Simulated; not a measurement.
# As2O6Ba6Si2, a composed functional: a self-consistent calculation at fixed positions

Program: an electronic-structure code (development build), plane waves with its own PAW datasets. The cell is a known structure type with other elements put in, at an estimated volume. It was generated, and needn't be a real material.

## Input

Lengths are in Å, energies in eV and positions fractional. Keys for the starting density, mixing and convergence are left out.

```yaml
crystal:
  lattice:
    - [5.657703, 0.0, 0.0]
    - [-2.828851, 4.899716, 0.0]
    - [0.0, 0.0, 13.925236]
  atoms:
    - { symbol: As, position: [0.0, 0.0, 0.0] }
    - { symbol: As, position: [0.0, 0.0, 0.5] }
    - { symbol: O, position: [0.5225, 0.045, 0.25] }
    - { symbol: O, position: [0.4775, 0.5225, 0.75] }
    - { symbol: O, position: [0.955, 0.4775, 0.25] }
    - { symbol: O, position: [0.4775, 0.955, 0.75] }
    - { symbol: O, position: [0.5225, 0.4775, 0.25] }
    - { symbol: O, position: [0.045, 0.5225, 0.75] }
    - { symbol: Ba, position: [0.33333, 0.66667, 0.09945] }
    - { symbol: Ba, position: [0.66666, 0.33333, 0.59945] }
    - { symbol: Ba, position: [0.33333, 0.66667, 0.40055] }
    - { symbol: Ba, position: [0.66667, 0.33334, 0.90055] }
    - { symbol: Si, position: [0.33333, 0.66667, 0.75] }
    - { symbol: Si, position: [0.66666, 0.33333, 0.25] }
    - { symbol: Ba, position: [0.0, 0.0, 0.25] }
    - { symbol: Ba, position: [0.0, 0.0, 0.75] }
kpoints:
  mp_grid: { grid: [4, 4, 2], shift: [0.0, 0.0, 0.5] }
magnetization:
  spin_polarized: false
scf:
  occupations: { method: fermi_dirac }
  lower_state_search: "off"
hamiltonian:
  pseudopotentials: { kind: paw }
  xc: { exchange: { slater: 0.29, b88: 0.71 }, correlation: pbe }
basis:
  ecutwfc: 420
```

## Result

- Free energy: -49688.1900 eV per cell, -3105.5119 eV per atom (its zero depends on the PAW datasets)
- Energy extrapolated to zero smearing: -49688.0669 eV per cell
- Valence electrons: 134
- k-points at the start of the run: 4
- Spin: not polarised

Electrons near each atom are the smooth valence density's integral over a sphere (radii in Å: As 1.40, O 0.95, Ba 1.40, Si 1.40). The spheres may overlap, only waves up to 11 Å⁻¹ are summed, and the values aren't ionic charges.

| Atom | Electrons |
|---|---|
| As 1 | 13.91 |
| As 2 | 13.91 |
| O 3 | 5.97 |
| O 4 | 5.97 |
| O 5 | 5.97 |
| O 6 | 5.97 |
| O 7 | 5.97 |
| O 8 | 5.97 |
| Ba 9 | 7.36 |
| Ba 10 | 7.36 |
| Ba 11 | 7.36 |
| Ba 12 | 7.36 |
| Si 13 | 9.73 |
| Si 14 | 9.73 |
| Ba 15 | 7.39 |
| Ba 16 | 7.39 |

Long-wave Fourier components of the smooth valence density, as its integral over the cell times exp(-iG·r), in electrons:

| h k l | d, Å | Re | Im |
|---|---|---|---|
| 0 0 2 | 6.963 | -18.3 | 0.00 |
| 0 1 0 | 4.900 | 12.4 | 0.00 |
| 1 0 0 | 4.900 | 12.4 | 0.00 |
| 1 -1 0 | 4.900 | 12.4 | 0.00 |
| 0 1 1 | 4.622 | 2.31 | 0.00 |
| 0 1 -1 | 4.622 | -2.31 | 0.00 |
| 1 0 1 | 4.622 | -2.31 | 0.00 |
| 1 0 -1 | 4.622 | 2.31 | 0.00 |
| 1 -1 1 | 4.622 | 2.31 | 0.00 |
| 1 -1 -1 | 4.622 | -2.31 | 0.00 |
| 0 1 2 | 4.007 | 22.6 | 0.00 |
| 0 1 -2 | 4.007 | 22.6 | 0.00 |
| 1 0 2 | 4.007 | 22.6 | 0.00 |
| 1 0 -2 | 4.007 | 22.6 | 0.00 |

This state isn't known to be the ground state.
